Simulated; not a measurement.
# RhSm, r2SCAN: a self-consistent calculation at fixed positions

Program: an electronic-structure code (development build), plane waves with its own PAW datasets. The cell is a known structure type with other elements put in, at an estimated volume. It was generated, and needn't be a real material.

## Input

Lengths are in Å, energies in eV and positions fractional. Keys for the starting density, mixing and convergence are left out.

```yaml
crystal:
  lattice:
    - [3.438215, 0.0, 0.0]
    - [0.0, 3.438215, 0.0]
    - [0.0, 0.0, 3.438215]
  atoms:
    - { symbol: Rh, position: [0.5, 0.5, 0.5] }
    - { symbol: Sm, position: [0.0, 0.0, 0.0] }
kpoints:
  mp_grid: { grid: [5, 5, 5], shift: [0.0, 0.0, 0.0] }
magnetization:
  spin_polarized: false
scf:
  occupations: { method: fermi_dirac }
  lower_state_search: standard
hamiltonian:
  pseudopotentials: { kind: paw }
  xc: r2scan
basis:
  ecutwfc: 500
```

## Result

- Free energy: -14669.7642 eV per cell, -7334.8821 eV per atom (its zero depends on the PAW datasets)
- Energy extrapolated to zero smearing: -14669.6713 eV per cell
- Valence electrons: 33
- k-points at the start of the run: 63 (the crystal's symmetry wasn't imposed)
- Spin: not polarised

Electrons near each atom are the smooth valence density's integral over a sphere (radii in Å: Rh 1.40, Sm 1.40). The spheres may overlap, only waves up to 11 Å⁻¹ are summed, and the values aren't ionic charges.

| Atom | Electrons |
|---|---|
| Rh 1 | 16.29 |
| Sm 2 | 13.83 |

Long-wave Fourier components of the smooth valence density, as its integral over the cell times exp(-iG·r), in electrons:

| h k l | d, Å | Re | Im |
|---|---|---|---|
| 0 0 1 | 3.438 | -2.18 | 0.00 |
| 0 1 0 | 3.438 | -2.18 | 0.00 |
| 1 0 0 | 3.438 | -2.18 | 0.00 |
| 0 1 1 | 2.431 | 15.5 | 0.00 |
| 0 1 -1 | 2.431 | 15.5 | 0.00 |
| 1 0 1 | 2.431 | 15.5 | 0.00 |
| 1 0 -1 | 2.431 | 15.5 | 0.00 |
| 1 1 0 | 2.431 | 15.5 | 0.00 |
| 1 -1 0 | 2.431 | 15.5 | 0.00 |
| 1 1 1 | 1.985 | -1.48 | 0.00 |
| 1 1 -1 | 1.985 | -1.50 | 0.00 |
| 1 -1 1 | 1.985 | -1.50 | 0.00 |
| 1 -1 -1 | 1.985 | -1.50 | 0.00 |
| 0 0 2 | 1.719 | 8.78 | 0.00 |

This state isn't known to be the ground state.
